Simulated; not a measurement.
# As2Mn2O2, HSE06: a self-consistent calculation at fixed positions

Program: an electronic-structure code (development build), plane waves with its own PAW datasets. The cell is a known structure type with other elements put in, then strained and with its atoms displaced. It was generated, and needn't be a real material.

## Input

Lengths are in Å, energies in eV and positions fractional. Keys for the starting density, mixing and convergence are left out.

```yaml
crystal:
  lattice:
    - [3.673495, -0.036573, 0.01629]
    - [-0.036573, 3.722053, 0.006559]
    - [0.02741, 0.011036, 6.36773]
  atoms:
    - { symbol: As, position: [0.02531, 0.598177, 0.203446] }
    - { symbol: As, position: [0.553883, 0.954938, 0.825523] }
    - { symbol: Mn, position: [0.022366, 0.00835, 0.98774] }
    - { symbol: Mn, position: [0.575099, 0.497619, 0.020559] }
    - { symbol: O, position: [0.001569, 0.486711, 0.669543] }
    - { symbol: O, position: [0.498151, 0.020205, 0.386359] }
kpoints:
  mp_grid: { grid: [3, 3, 2], shift: [0, 0, 0] }
magnetization:
  spin_polarized: false
scf:
  occupations: { method: cold, width: 0.0181 }
hamiltonian:
  pseudopotentials: { kind: paw }
  xc: hse06
basis:
  ecutwfc: 420
```

## Result

The hybrid ran on the mesh above. Its free energy and density were then corrected to a 5×5×3 mesh, by adding the change that a PBE run showed between the two meshes.

- Free energy: -18628.0676 eV per cell, -3104.6779 eV per atom (its zero depends on the PAW datasets)
- Valence electrons: 72
- k-points at the start of the run: 10
- Spin: not polarised

Electrons near each atom are the smooth valence density's integral over a sphere (radii in Å: As 1.40, Mn 1.40, O 0.95). The spheres may overlap, only waves up to 11 Å⁻¹ are summed, and the values aren't ionic charges.

| Atom | Electrons |
|---|---|
| As 1 | 14.59 |
| As 2 | 14.78 |
| Mn 3 | 15.71 |
| Mn 4 | 15.52 |
| O 5 | 5.27 |
| O 6 | 5.27 |

Long-wave Fourier components of the smooth valence density, as its integral over the cell times exp(-iG·r), in electrons:

| h k l | d, Å | Re | Im |
|---|---|---|---|
| 0 0 1 | 6.367 | 30.1 | -0.39 |
| 0 1 0 | 3.721 | 1.64 | 7.87 |
| 1 0 0 | 3.673 | 1.58 | 5.55 |
| 0 1 1 | 3.218 | 4.13 | 15.3 |
| 0 1 -1 | 3.208 | -2.21 | -9.03 |
| 1 0 1 | 3.194 | -2.90 | -4.74 |
| 0 0 2 | 3.184 | 5.02 | 2.14 |
| 1 0 -1 | 3.170 | 4.70 | 13.9 |
| 1 -1 0 | 2.640 | -5.37 | -4.20 |
| 1 1 0 | 2.589 | -5.31 | 0.97 |
| 1 -1 1 | 2.442 | 6.53 | -3.53 |
| 1 -1 -1 | 2.436 | 25.0 | -3.55 |
| 0 1 2 | 2.424 | 4.93 | 15.3 |
| 1 0 2 | 2.416 | -5.58 | -12.5 |

This state isn't known to be the ground state.
